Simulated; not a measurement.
# Ti2O2Br2S2KCr, r2SCAN: a self-consistent calculation at fixed positions

Program: an electronic-structure code (development build), plane waves with its own PAW datasets. The cell is a stack of two films. It was generated, and needn't be a real material.

## Input

Lengths are in Å, energies in eV and positions fractional. Keys for the starting density, mixing and convergence are left out.

```yaml
crystal:
  lattice:
    - [8.413147, 0.020862, -0.027324]
    - [0.008882, 3.549102, 0.011102]
    - [-0.022739, 0.0217, 6.975134]
  atoms:
    - { symbol: Ti, position: [0.819053, 0.576658, 0.217579], spin: 1.0 }
    - { symbol: Ti, position: [0.079638, 0.062614, 0.353137], spin: 1.0 }
    - { symbol: O, position: [0.941301, 0.04004, 0.109748] }
    - { symbol: O, position: [0.937173, 0.562599, 0.439301] }
    - { symbol: Br, position: [0.635459, 0.073082, 0.330986] }
    - { symbol: Br, position: [0.241766, 0.532612, 0.241031] }
    - { symbol: S, position: [0.117434, 0.734314, 0.896092] }
    - { symbol: S, position: [0.493694, 0.223925, 0.85405] }
    - { symbol: K, position: [0.869809, 0.209757, 0.675861] }
    - { symbol: Cr, position: [0.366122, 0.721876, 0.685439], spin: 3.0 }
kpoints:
  mp_grid: { grid: [2, 5, 3], shift: [0.0, 0.5, 0.0] }
magnetization:
  spin_polarized: true
scf:
  occupations: { method: fermi_dirac }
hamiltonian:
  pseudopotentials: { kind: paw }
  xc: r2scan
basis:
  ecutwfc: 500
```

## Result

- Free energy: -18474.0917 eV per cell, -1847.4092 eV per atom (its zero depends on the PAW datasets)
- Energy extrapolated to zero smearing: -18474.0306 eV per cell
- Valence electrons: 85
- k-points at the start of the run: 16
- Spin: collinear
- Total spin moment of the cell: about 5.0 μB

Electrons near each atom are the smooth valence density's integral over a sphere (radii in Å: Ti 1.40, O 0.95, Br 1.40, S 1.32, K 1.40, Cr 1.40). The spheres may overlap, only waves up to 11 Å⁻¹ are summed, and the values aren't ionic charges. The spin moments are the program's own, from other spheres that don't overlap.

| Atom | Electrons | Spin moment, μB |
|---|---|---|
| Ti 1 | 11.30 | 0.50 |
| Ti 2 | 11.14 | 0.88 |
| O 3 | 5.63 | -0.09 |
| O 4 | 5.78 | -0.03 |
| Br 5 | 6.24 | 0.00 |
| Br 6 | 6.29 | -0.04 |
| S 7 | 5.13 | -0.47 |
| S 8 | 5.28 | -0.18 |
| K 9 | 8.03 | 0.00 |
| Cr 10 | 12.93 | 3.23 |

Long-wave Fourier components of the smooth valence density, as its integral over the cell times exp(-iG·r), in electrons:

| h k l | d, Å | Re | Im |
|---|---|---|---|
| 1 0 0 | 8.413 | 16.7 | -0.28 |
| 0 0 1 | 6.975 | -8.86 | -9.64 |
| 1 0 -1 | 5.387 | -13.6 | 18.4 |
| 1 0 1 | 5.352 | 8.26 | -17.6 |
| 2 0 0 | 4.207 | 4.51 | 15.3 |
| 2 0 -1 | 3.613 | 11.4 | -6.41 |
| 2 0 1 | 3.592 | -13.3 | 1.14 |
| 0 1 0 | 3.549 | 0.23 | 4.69 |
| 0 0 2 | 3.487 | -21.4 | 0.52 |
| 1 1 0 | 3.276 | 12.7 | -5.87 |
| 1 -1 0 | 3.264 | -7.06 | 2.73 |
| 1 0 -2 | 3.229 | -0.51 | -2.76 |
| 1 0 2 | 3.214 | 7.92 | 3.53 |
| 0 1 1 | 3.171 | -2.50 | -0.29 |

This state isn't known to be the ground state.
